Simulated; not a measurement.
# Co2Sb2S2, RPBE +U: a self-consistent calculation at fixed positions

Program: an electronic-structure code (development build), plane waves with its own PAW datasets. The cell is strained, with displaced atoms. It was generated, and needn't be a real material.

## Input

Lengths are in Å, energies in eV and positions fractional. Keys for the starting density, mixing and convergence are left out.

```yaml
crystal:
  lattice:
    - [4.975455, 0.071727, 0.076869]
    - [0.086137, 5.939908, -0.097462]
    - [0.056914, -0.060089, 3.503152]
  atoms:
    - { symbol: Co, position: [0.300768, 0.05907, 0.954795], spin: 3.0 }
    - { symbol: Co, position: [0.699914, 0.511719, 0.559793], spin: 3.0 }
    - { symbol: Sb, position: [0.053753, 0.393161, 0.919558], spin: 0.0 }
    - { symbol: Sb, position: [0.954491, 0.889128, 0.520487], spin: 0.0 }
    - { symbol: S, position: [0.490187, 0.657498, 0.996734], spin: 0.0 }
    - { symbol: S, position: [0.575555, 0.098793, 0.513835], spin: 0.0 }
kpoints:
  mp_grid: { grid: [4, 3, 5], shift: [0.0, 0.0, 0.0] }
magnetization:
  spin_polarized: true
scf:
  occupations: { method: tetrahedron }
hamiltonian:
  pseudopotentials: { kind: paw }
  xc: rpbe
  hubbard:
    projectors: all-electron-ortho-atomic
    sites: [{ species: Co, l: d, u_eff: 6.73 }]
    double_counting: amf
basis:
  ecutwfc: 420
```

## Result

- Free energy: -25061.9380 eV per cell, -4176.9897 eV per atom (its zero depends on the PAW datasets)
- Valence electrons: 76
- k-points at the start of the run: 31
- Spin: collinear
- Total spin moment of the cell: about 0.3 μB

Electrons near each atom are the smooth valence density's integral over a sphere (radii in Å: Co 1.39, Sb 1.40, S 1.32). The spheres may overlap, only waves up to 11 Å⁻¹ are summed, and the values aren't ionic charges. The spin moments are the program's own, from other spheres that don't overlap.

| Atom | Electrons | Spin moment, μB |
|---|---|---|
| Co 1 | 17.09 | 0.08 |
| Co 2 | 17.16 | 0.12 |
| Sb 3 | 13.28 | 0.05 |
| Sb 4 | 13.33 | -0.04 |
| S 5 | 5.65 | 0.06 |
| S 6 | 5.80 | -0.04 |

Long-wave Fourier components of the smooth valence density, as its integral over the cell times exp(-iG·r), in electrons:

| h k l | d, Å | Re | Im |
|---|---|---|---|
| 0 1 0 | 5.935 | 0.04 | -3.02 |
| 1 0 0 | 4.972 | 5.03 | 1.16 |
| 1 1 0 | 3.868 | -9.20 | -18.8 |
| 1 -1 0 | 3.757 | 8.23 | -19.5 |
| 0 0 1 | 3.500 | -0.72 | 15.2 |
| 0 1 -1 | 3.061 | 3.41 | -8.43 |
| 0 1 1 | 2.971 | 9.53 | -15.6 |
| 0 2 0 | 2.968 | 24.9 | 1.99 |
| 1 0 1 | 2.907 | -1.63 | -26.2 |
| 1 0 -1 | 2.820 | -1.43 | -30.1 |
| 1 -1 1 | 2.622 | -6.71 | 10.3 |
| 1 1 1 | 2.599 | -11.2 | -14.2 |
| 1 1 -1 | 2.592 | -25.3 | -5.90 |
| 1 2 0 | 2.582 | -7.71 | 23.9 |

This state isn't known to be the ground state.
